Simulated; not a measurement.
# Cr4As4, PBE: a self-consistent calculation at fixed positions

Program: an electronic-structure code (development build), plane waves with its own PAW datasets. The cell matches entry 9008929 of the Crystallography Open Database, at 1.012 times its volume per atom.

## Input

Lengths are in Å, energies in eV and positions fractional. Keys for the starting density, mixing and convergence are left out.

```yaml
crystal:
  lattice:
    - [6.247638, 0.0, 0.0]
    - [0.0, 5.764656, 0.0]
    - [0.0, 0.0, 3.500364]
  atoms:
    - { symbol: Cr, position: [0.19, 0.01, 0.25] }
    - { symbol: Cr, position: [0.81, 0.99, 0.75] }
    - { symbol: Cr, position: [0.69, 0.49, 0.75] }
    - { symbol: Cr, position: [0.31, 0.51, 0.25] }
    - { symbol: As, position: [0.58, 0.2, 0.25] }
    - { symbol: As, position: [0.42, 0.8, 0.75] }
    - { symbol: As, position: [0.08, 0.3, 0.75] }
    - { symbol: As, position: [0.92, 0.7, 0.25] }
kpoints:
  mp_grid: { grid: [3, 3, 5], shift: [0.0, 0.0, 0.0] }
magnetization:
  spin_polarized: false
scf:
  occupations: { method: gaussian, width: 0.0189 }
  lower_state_search: "off"
hamiltonian:
  pseudopotentials: { kind: paw }
  xc: pbe
basis:
  ecutwfc: 420
```

## Result

- Free energy: -32935.9351 eV per cell, -4116.9919 eV per atom (its zero depends on the PAW datasets)
- Energy extrapolated to zero smearing: -32935.9336 eV per cell
- Valence electrons: 116
- k-points at the start of the run: 12
- Spin: not polarised

Electrons near each atom are the smooth valence density's integral over a sphere (radii in Å: Cr 1.40, As 1.40). The spheres may overlap, only waves up to 11 Å⁻¹ are summed, and the values aren't ionic charges.

| Atom | Electrons |
|---|---|
| Cr 1 | 13.48 |
| Cr 2 | 13.48 |
| Cr 3 | 13.48 |
| Cr 4 | 13.48 |
| As 5 | 14.28 |
| As 6 | 14.28 |
| As 7 | 14.28 |
| As 8 | 14.28 |

Long-wave Fourier components of the smooth valence density, as its integral over the cell times exp(-iG·r), in electrons:

| h k l | d, Å | Re | Im |
|---|---|---|---|
| 1 1 0 | 4.237 | 3.57 | 0.00 |
| 1 -1 0 | 4.237 | 3.57 | 0.00 |
| 2 0 0 | 3.124 | -5.93 | 0.00 |
| 1 0 1 | 3.054 | -15.7 | 0.00 |
| 1 0 -1 | 3.054 | 15.7 | 0.00 |
| 0 2 0 | 2.882 | 4.41 | 0.00 |
| 2 1 0 | 2.747 | -31.8 | 0.00 |
| 2 -1 0 | 2.747 | 31.8 | 0.00 |
| 1 1 1 | 2.699 | 30.2 | 0.00 |
| 1 1 -1 | 2.699 | -30.2 | 0.00 |
| 1 -1 1 | 2.699 | -30.2 | 0.00 |
| 1 -1 -1 | 2.699 | 30.2 | 0.00 |
| 1 2 0 | 2.617 | 6.36 | 0.00 |
| 1 -2 0 | 2.617 | -6.36 | 0.00 |

This state isn't known to be the ground state.
